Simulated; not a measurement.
# Cl3OsBr, a composed functional: a self-consistent calculation at fixed positions

Program: an electronic-structure code (development build), plane waves with its own PAW datasets. The cell is a crystal's, with a point defect. It was generated, and needn't be a real material.

## Input

Lengths are in Å, energies in eV and positions fractional. Keys for the starting density, mixing and convergence are left out.

```yaml
crystal:
  lattice:
    - [4.063502, 4.203673, 0.181772]
    - [4.127904, -4.265003, -0.070311]
    - [-0.050044, -0.107785, -3.628707]
  atoms:
    - { symbol: Cl, position: [0.202294, 0.837046, 0.545948] }
    - { symbol: Cl, position: [0.816769, 0.179074, 0.51966] }
    - { symbol: Os, position: [0.951257, 0.000498, 0.047262], spin: 2.0 }
    - { symbol: Br, position: [0.314811, 0.253388, 0.019242] }
    - { symbol: Cl, position: [0.738659, 0.691172, 0.044345] }
kpoints:
  mp_grid: { grid: [3, 3, 5], shift: [0, 0, 0] }
magnetization:
  spin_polarized: true
scf:
  occupations: { method: fermi_dirac, width: 0.0264 }
hamiltonian:
  pseudopotentials: { kind: paw }
  xc:
    exchange: pbe
    correlation: pbe
    exx: { coeff: 0.428, omega: 0.262 }
basis:
  ecutwfc: 420
```

## Result

- Free energy: -17416.0494 eV per cell, -3483.2099 eV per atom (its zero depends on the PAW datasets)
- Energy extrapolated to zero smearing: -17416.0494 eV per cell
- Valence electrons: 44
- k-points at the start of the run: 23
- Spin: collinear
- Total spin moment of the cell: about 2.0 μB

Electrons near each atom are the smooth valence density's integral over a sphere (radii in Å: Cl 1.28, Os 1.40, Br 1.40). The spheres may overlap, only waves up to 11 Å⁻¹ are summed, and the values aren't ionic charges. The spin moments are the program's own, from other spheres that don't overlap.

| Atom | Electrons | Spin moment, μB |
|---|---|---|
| Cl 1 | 6.21 | -0.01 |
| Cl 2 | 6.44 | 0.06 |
| Os 3 | 14.83 | 1.10 |
| Br 4 | 6.08 | 0.11 |
| Cl 5 | 6.31 | 0.18 |

Long-wave Fourier components of the smooth valence density, as its integral over the cell times exp(-iG·r), in electrons:

| h k l | d, Å | Re | Im |
|---|---|---|---|
| 0 1 0 | 5.931 | 16.7 | -0.42 |
| 1 0 0 | 5.835 | 14.2 | 4.31 |
| 1 -1 0 | 4.228 | 13.5 | 0.44 |
| 1 1 0 | 4.094 | 11.7 | 2.19 |
| 0 0 1 | 3.623 | 9.40 | -2.96 |
| 1 0 -1 | 3.166 | 2.45 | 5.39 |
| 0 1 1 | 3.122 | 4.28 | -1.10 |
| 0 1 -1 | 3.062 | 4.07 | 2.14 |
| 1 0 1 | 2.997 | 6.41 | 1.55 |
| 0 2 0 | 2.966 | -0.13 | -1.95 |
| 2 0 0 | 2.918 | -3.01 | 7.07 |
| 1 -1 -1 | 2.836 | 16.2 | 4.88 |
| 1 1 -1 | 2.752 | -3.93 | 2.77 |
| 1 -2 0 | 2.679 | 0.85 | 1.94 |

This state isn't known to be the ground state.
